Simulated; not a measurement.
# Nb4Ge8Co4, LDA: a self-consistent calculation at fixed positions

Program: an electronic-structure code (development build), plane waves with its own PAW datasets. The cell is a known structure type with other elements put in, at an estimated volume. It was generated, and needn't be a real material.

## Input

Lengths are in Å, energies in eV and positions fractional. Keys for the starting density, mixing and convergence are left out.

```yaml
crystal:
  lattice:
    - [6.963065, 0.0, 0.0]
    - [0.0, 3.594767, 0.0]
    - [0.0, 0.0, 9.443879]
  atoms:
    - { symbol: Nb, position: [0.135, 0.25, 0.13] }
    - { symbol: Nb, position: [0.365, 0.75, 0.63] }
    - { symbol: Nb, position: [0.635, 0.25, 0.37] }
    - { symbol: Nb, position: [0.865, 0.75, 0.87] }
    - { symbol: Ge, position: [0.17, 0.25, 0.808] }
    - { symbol: Ge, position: [0.33, 0.75, 0.308] }
    - { symbol: Ge, position: [0.67, 0.25, 0.692] }
    - { symbol: Ge, position: [0.83, 0.75, 0.192] }
    - { symbol: Ge, position: [0.242, 0.25, 0.404] }
    - { symbol: Ge, position: [0.258, 0.75, 0.904] }
    - { symbol: Ge, position: [0.742, 0.25, 0.096] }
    - { symbol: Ge, position: [0.758, 0.75, 0.596] }
    - { symbol: Co, position: [0.995, 0.25, 0.62] }
    - { symbol: Co, position: [0.505, 0.75, 0.12] }
    - { symbol: Co, position: [0.495, 0.25, 0.88] }
    - { symbol: Co, position: [0.005, 0.75, 0.38] }
kpoints:
  mp_grid: { grid: [3, 5, 2], shift: [0.5, 0.0, 0.5] }
magnetization:
  spin_polarized: false
scf:
  occupations: { method: fermi_dirac, width: 0.0268 }
  lower_state_search: "off"
hamiltonian:
  pseudopotentials: { kind: paw }
  xc: lda
basis:
  ecutwfc: 420
```

## Result

- Free energy: -71740.5954 eV per cell, -4483.7872 eV per atom (its zero depends on the PAW datasets)
- Energy extrapolated to zero smearing: -71740.5762 eV per cell
- Valence electrons: 232
- k-points at the start of the run: 6
- Spin: not polarised

Electrons near each atom are the smooth valence density's integral over a sphere (radii in Å: Nb 1.40, Ge 1.40, Co 1.39). The spheres may overlap, only waves up to 11 Å⁻¹ are summed, and the values aren't ionic charges.

| Atom | Electrons |
|---|---|
| Nb 1 | 11.24 |
| Nb 2 | 11.24 |
| Nb 3 | 11.24 |
| Nb 4 | 11.24 |
| Ge 5 | 14.14 |
| Ge 6 | 14.14 |
| Ge 7 | 14.14 |
| Ge 8 | 14.14 |
| Ge 9 | 13.96 |
| Ge 10 | 13.96 |
| Ge 11 | 13.96 |
| Ge 12 | 13.96 |
| Co 13 | 16.99 |
| Co 14 | 16.99 |
| Co 15 | 16.99 |
| Co 16 | 16.99 |

Long-wave Fourier components of the smooth valence density, as its integral over the cell times exp(-iG·r), in electrons:

| h k l | d, Å | Re | Im |
|---|---|---|---|
| 1 0 1 | 5.604 | -19.7 | 0.00 |
| 1 0 -1 | 5.604 | -19.7 | 0.00 |
| 0 0 2 | 4.722 | -17.2 | 0.00 |
| 1 0 2 | 3.908 | 42.8 | 0.00 |
| 1 0 -2 | 3.908 | -42.8 | 0.00 |
| 2 0 0 | 3.482 | -13.7 | 0.00 |
| 0 1 1 | 3.360 | 29.5 | 0.00 |
| 0 1 -1 | 3.360 | -29.5 | 0.00 |
| 2 0 1 | 3.267 | 6.14 | 0.00 |
| 2 0 -1 | 3.267 | -6.14 | 0.00 |
| 1 1 1 | 3.026 | 4.80 | 0.00 |
| 1 1 -1 | 3.026 | 4.80 | 0.00 |
| 1 -1 1 | 3.026 | -4.80 | 0.00 |
| 1 -1 -1 | 3.026 | -4.80 | 0.00 |

This state isn't known to be the ground state.
